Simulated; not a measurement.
# Li4In4S8, a composed functional: a self-consistent calculation at fixed positions

Program: an electronic-structure code (development build), plane waves with its own PAW datasets. The cell is strained, with displaced atoms. It was generated, and needn't be a real material.

## Input

Lengths are in Å, energies in eV and positions fractional. Keys for the starting density, mixing and convergence are left out.

```yaml
crystal:
  lattice:
    - [6.590697, 0.104508, 0.024335]
    - [0.111175, 7.07544, -0.028267]
    - [0.030259, -0.03304, 8.20584]
  atoms:
    - { symbol: Li, position: [0.571177, 0.09082, 0.391846] }
    - { symbol: Li, position: [0.585641, 0.576087, 0.102258] }
    - { symbol: Li, position: [0.070441, 0.9105, 0.585508] }
    - { symbol: Li, position: [0.093861, 0.428623, 0.889713] }
    - { symbol: In, position: [0.052225, 0.422279, 0.380471] }
    - { symbol: In, position: [0.057737, 0.923105, 0.101322] }
    - { symbol: In, position: [0.572775, 0.545806, 0.610359] }
    - { symbol: In, position: [0.55938, 0.076193, 0.882781] }
    - { symbol: S, position: [0.185244, 0.590944, 0.12236] }
    - { symbol: S, position: [0.179204, 0.064515, 0.379666] }
    - { symbol: S, position: [0.68629, 0.421133, 0.882396] }
    - { symbol: S, position: [0.674832, 0.881104, 0.634503] }
    - { symbol: S, position: [0.694084, 0.446429, 0.364566] }
    - { symbol: S, position: [0.65572, 0.922916, 0.118957] }
    - { symbol: S, position: [0.216329, 0.582536, 0.627933] }
    - { symbol: S, position: [0.167147, 0.074791, 0.885902] }
kpoints:
  mp_grid: { grid: [3, 3, 3], shift: [0.5, 0.5, 0.5] }
magnetization:
  spin_polarized: false
scf:
  occupations: { method: fermi_dirac }
  lower_state_search: "off"
hamiltonian:
  pseudopotentials: { kind: paw }
  xc:
    exchange: { pbe: { weight: 1.0, kappa: 0.799, mu: 0.2151 } }
    correlation: pbesol
basis:
  ecutwfc: 420
```

## Result

- Free energy: -30478.0514 eV per cell, -1904.8782 eV per atom (its zero depends on the PAW datasets)
- Energy extrapolated to zero smearing: -30478.0514 eV per cell
- Valence electrons: 112
- k-points at the start of the run: 14
- Spin: not polarised

Electrons near each atom are the smooth valence density's integral over a sphere (radii in Å: Li 1.40, In 1.40, S 1.32). The spheres may overlap, only waves up to 11 Å⁻¹ are summed, and the values aren't ionic charges.

| Atom | Electrons |
|---|---|
| Li 1 | 2.56 |
| Li 2 | 2.91 |
| Li 3 | 2.87 |
| Li 4 | 2.75 |
| In 5 | 11.44 |
| In 6 | 11.60 |
| In 7 | 11.70 |
| In 8 | 11.50 |
| S 9 | 5.33 |
| S 10 | 5.30 |
| S 11 | 5.32 |
| S 12 | 5.33 |
| S 13 | 5.50 |
| S 14 | 5.38 |
| S 15 | 5.37 |
| S 16 | 5.46 |

Long-wave Fourier components of the smooth valence density, as the integral over the cell of the density times exp(-iG·r), in electrons:

| h k l | d, Å | Re | Im |
|---|---|---|---|
| 0 0 1 | 8.206 | 1.48 | 0.14 |
| 0 1 0 | 7.073 | -1.52 | 0.85 |
| 1 0 0 | 6.588 | -0.56 | 0.85 |
| 0 1 -1 | 5.379 | 22.5 | 0.24 |
| 0 1 1 | 5.336 | 23.1 | 0.55 |
| 1 0 1 | 5.156 | -6.82 | -20.9 |
| 1 0 -1 | 5.118 | 7.71 | 19.5 |
| 1 1 0 | 4.899 | 1.50 | -1.96 |
| 1 -1 0 | 4.746 | 0.58 | -2.93 |
| 1 1 -1 | 4.206 | 4.66 | 9.06 |
| 1 1 1 | 4.206 | 1.06 | 11.1 |
| 1 -1 1 | 4.128 | -4.10 | -5.60 |
| 0 0 2 | 4.103 | 8.94 | 0.72 |
| 1 -1 -1 | 4.089 | -4.44 | -8.79 |

This state isn't known to be the ground state.
